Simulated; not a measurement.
# NbF6Cs2, LDA: a self-consistent calculation at fixed positions

Program: an electronic-structure code (development build), plane waves with its own PAW datasets. The cell is a slab in vacuum. It was generated, and needn't be a real material.

## Input

Lengths are in Å, energies in eV and positions fractional. Keys for the starting density, mixing and convergence are left out.

```yaml
crystal:
  lattice:
    - [6.321616, 0.0, 0.0]
    - [-0.071541, 5.04608, 0.0]
    - [0.0, 0.0, 21.69958293]
  atoms:
    - { symbol: Nb, position: [0.406429, 0.016365, 0.58153107] }
    - { symbol: F, position: [0.195678, 0.207428, 0.6082874] }
    - { symbol: F, position: [0.629654, 0.254257, 0.60249639] }
    - { symbol: F, position: [0.39961, 0.232661, 0.50789535] }
    - { symbol: F, position: [0.617285, 0.81945, 0.53626916] }
    - { symbol: F, position: [0.891685, 0.805064, 0.3917126] }
    - { symbol: F, position: [0.209068, 0.817292, 0.54797289] }
    - { symbol: Cs, position: [0.43277, 0.704294, 0.40658034] }
    - { symbol: Cs, position: [0.899909, 0.304496, 0.49975787] }
kpoints:
  mp_grid: { grid: [3, 4, 1], shift: [0.5, 0.0, 0.0] }
magnetization:
  spin_polarized: false
scf:
  occupations: { method: fermi_dirac }
  lower_state_search: "off"
hamiltonian:
  pseudopotentials: { kind: paw }
  xc: lda
efield:
  axis: 3
  dipole_correction: true
basis:
  ecutwfc: 420
```

## Result

- Free energy: -20220.4756 eV per cell, -2246.7195 eV per atom (its zero depends on the PAW datasets)
- Energy extrapolated to zero smearing: -20220.3558 eV per cell
- Valence electrons: 73
- k-points at the start of the run: 7
- Spin: not polarised

Electrons near each atom are the smooth valence density's integral over a sphere (radii in Å: Nb 1.40, F 0.96, Cs 1.40). The spheres may overlap, only waves up to 11 Å⁻¹ are summed, and the values aren't ionic charges.

| Atom | Electrons |
|---|---|
| Nb 1 | 12.95 |
| F 2 | 6.81 |
| F 3 | 6.73 |
| F 4 | 6.71 |
| F 5 | 6.72 |
| F 6 | 6.60 |
| F 7 | 6.82 |
| Cs 8 | 6.66 |
| Cs 9 | 6.67 |

Long-wave Fourier components of the smooth valence density, as its integral over the cell times exp(-iG·r), in electrons:

| h k l | d, Å | Re | Im |
|---|---|---|---|
| 0 0 1 | 21.700 | -64.1 | 9.57 |
| 0 0 2 | 10.850 | 41.1 | -17.0 |
| 0 0 3 | 7.233 | -13.8 | 20.8 |
| 1 0 0 | 6.321 | -15.0 | -7.44 |
| 1 0 1 | 6.069 | 19.8 | -0.07 |
| 1 0 -1 | 6.069 | 7.31 | 13.3 |
| 1 0 2 | 5.462 | -19.7 | 6.74 |
| 1 0 -2 | 5.462 | 0.45 | -15.7 |
| 0 0 4 | 5.425 | -7.60 | -20.6 |
| 0 1 0 | 5.046 | 15.9 | -2.00 |
| 0 1 1 | 4.915 | -1.22 | 8.36 |
| 0 1 -1 | 4.915 | -26.5 | -4.58 |
| 1 0 3 | 4.760 | 15.0 | -10.6 |
| 1 0 -3 | 4.760 | -5.80 | 13.9 |

This state isn't known to be the ground state.
